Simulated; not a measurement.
# TiPbO3, r2SCAN +U: a self-consistent calculation at fixed positions

Program: an electronic-structure code (development build), plane waves with its own PAW datasets. The cell is strained, with displaced atoms. It was generated, and needn't be a real material.

## Input

Lengths are in Å, energies in eV and positions fractional. Keys for the starting density, mixing and convergence are left out.

```yaml
crystal:
  lattice:
    - [3.734617, 0.078984, -0.052565]
    - [0.078984, 3.986005, -0.025435]
    - [-0.055944, -0.027069, 4.258645]
  atoms:
    - { symbol: Ti, position: [0.99483, 0.002868, 0.034234] }
    - { symbol: Pb, position: [0.506005, 0.500878, 0.505808] }
    - { symbol: O, position: [0.999219, 0.005402, 0.607152] }
    - { symbol: O, position: [0.500326, 0.002903, 0.115937] }
    - { symbol: O, position: [0.994474, 0.497507, 0.108559] }
kpoints:
  mp_grid: { grid: [5, 5, 4], shift: [0.0, 0.0, 0.5] }
magnetization:
  spin_polarized: true
scf:
  occupations: { method: fermi_dirac, width: 0.0721 }
hamiltonian:
  pseudopotentials: { kind: paw }
  xc: r2scan
  hubbard: { projectors: atomic, sites: [{ species: Ti, l: d, u_eff: 6.79 }] }
basis:
  ecutwfc: 500
```

## Result

- Free energy: -16128.1813 eV per cell, -3225.6363 eV per atom (its zero depends on the PAW datasets)
- Energy extrapolated to zero smearing: -16128.1813 eV per cell
- Valence electrons: 44
- k-points at the start of the run: 50
- Spin: collinear, with every site's spin moment under 0.01 μB

Electrons near each atom are the smooth valence density's integral over a sphere (radii in Å: Ti 1.40, Pb 1.40, O 0.95). The spheres may overlap, only waves up to 11 Å⁻¹ are summed, and the values aren't ionic charges.

| Atom | Electrons |
|---|---|
| Ti 1 | 11.88 |
| Pb 2 | 11.82 |
| O 3 | 5.72 |
| O 4 | 5.82 |
| O 5 | 5.74 |

Eigenvalues of the Hubbard occupation matrices (spin up; spin down):

- Ti 1 3d: 0.23 0.25 0.30 0.46 0.50; 0.23 0.25 0.30 0.46 0.50

Long-wave Fourier components of the smooth valence density, as the integral over the cell of the density times exp(-iG·r), in electrons:

| h k l | d, Å | Re | Im |
|---|---|---|---|
| 0 0 1 | 4.257 | 2.74 | -5.02 |
| 0 1 0 | 3.983 | 4.26 | -0.46 |
| 1 0 0 | 3.731 | 4.24 | 0.81 |
| 0 1 -1 | 2.926 | 10.5 | -1.04 |
| 0 1 1 | 2.892 | 10.3 | 0.70 |
| 1 0 -1 | 2.844 | 10.2 | -1.13 |
| 1 1 0 | 2.780 | 9.17 | -0.46 |
| 1 0 1 | 2.769 | 10.2 | 1.23 |
| 1 -1 0 | 2.670 | 8.79 | 0.14 |
| 1 1 -1 | 2.358 | -8.65 | -5.91 |
| 1 1 1 | 2.298 | -8.28 | 6.36 |
| 1 -1 -1 | 2.273 | -8.08 | -5.74 |
| 1 -1 1 | 2.250 | -8.16 | 6.14 |
| 0 0 2 | 2.129 | 11.2 | -12.4 |

This state isn't known to be the ground state.
